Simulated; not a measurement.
# In2Nb2O8, a composed functional: a self-consistent calculation at fixed positions

Program: an electronic-structure code (development build), plane waves with its own PAW datasets. The cell matches entry 1524100 of the Crystallography Open Database, at 0.981 times its volume per atom.

## Input

Lengths are in Å, energies in eV and positions fractional. Keys for the starting density, mixing and convergence are left out.

```yaml
crystal:
  lattice:
    - [5.110956, 0.0, 0.0]
    - [0.0, 5.733829, 0.0]
    - [-0.094747, 0.0, 4.803504]
  atoms:
    - { symbol: In, position: [0.25, 0.3175, 0.5] }
    - { symbol: In, position: [0.75, 0.6825, 0.5] }
    - { symbol: Nb, position: [0.25, 0.8221, 0.0] }
    - { symbol: Nb, position: [0.75, 0.1779, 0.0] }
    - { symbol: O, position: [0.901, 0.382, 0.26] }
    - { symbol: O, position: [0.599, 0.382, 0.74] }
    - { symbol: O, position: [0.099, 0.618, 0.74] }
    - { symbol: O, position: [0.401, 0.618, 0.26] }
    - { symbol: O, position: [0.438, 0.102, 0.217] }
    - { symbol: O, position: [0.062, 0.102, 0.783] }
    - { symbol: O, position: [0.562, 0.898, 0.783] }
    - { symbol: O, position: [0.938, 0.898, 0.217] }
kpoints:
  mp_grid: { grid: [4, 3, 4], shift: [0.5, 0.5, 0.0] }
magnetization:
  spin_polarized: false
scf:
  occupations: { method: gaussian, width: 0.0337 }
  lower_state_search: "off"
hamiltonian:
  pseudopotentials: { kind: paw }
  xc:
    exchange: { pbe: { weight: 1.0, kappa: 0.49, mu: 0.1342 } }
    correlation: { pbe: { weight: 1.0, beta: 0.0341 } }
total_charge: 2
basis:
  ecutwfc: 420
```

## Result

- Free energy: -24605.8897 eV per cell, -2050.4908 eV per atom (its zero depends on the PAW datasets)
- Energy extrapolated to zero smearing: -24605.8849 eV per cell
- Valence electrons: 98
- k-points at the start of the run: 16
- Spin: not polarised

Electrons near each atom are the smooth valence density's integral over a sphere (radii in Å: In 1.40, Nb 1.40, O 0.95). The spheres may overlap, only waves up to 11 Å⁻¹ are summed, and the values aren't ionic charges.

| Atom | Electrons |
|---|---|
| In 1 | 11.58 |
| In 2 | 11.58 |
| Nb 3 | 12.07 |
| Nb 4 | 12.07 |
| O 5 | 5.66 |
| O 6 | 5.66 |
| O 7 | 5.66 |
| O 8 | 5.66 |
| O 9 | 5.66 |
| O 10 | 5.66 |
| O 11 | 5.66 |
| O 12 | 5.66 |

Long-wave Fourier components of the smooth valence density, as its integral over the cell times exp(-iG·r), in electrons:

| h k l | d, Å | Re | Im |
|---|---|---|---|
| 0 1 0 | 5.734 | 1.62 | 0.00 |
| 0 0 1 | 4.803 | 2.03 | 0.00 |
| 1 1 0 | 3.815 | 1.89 | 0.00 |
| 1 -1 0 | 3.815 | -1.89 | 0.00 |
| 0 1 1 | 3.682 | 18.2 | 0.00 |
| 0 1 -1 | 3.682 | 18.2 | 0.00 |
| 1 1 -1 | 3.009 | 24.3 | 0.00 |
| 1 -1 -1 | 3.009 | -24.3 | 0.00 |
| 1 1 1 | 2.966 | 23.8 | 0.00 |
| 1 -1 1 | 2.966 | -23.8 | 0.00 |
| 0 2 0 | 2.867 | -10.9 | 0.00 |
| 2 0 0 | 2.555 | -7.68 | 0.00 |
| 1 2 0 | 2.500 | 3.38 | 0.00 |
| 1 -2 0 | 2.500 | -3.38 | 0.00 |

This state isn't known to be the ground state.
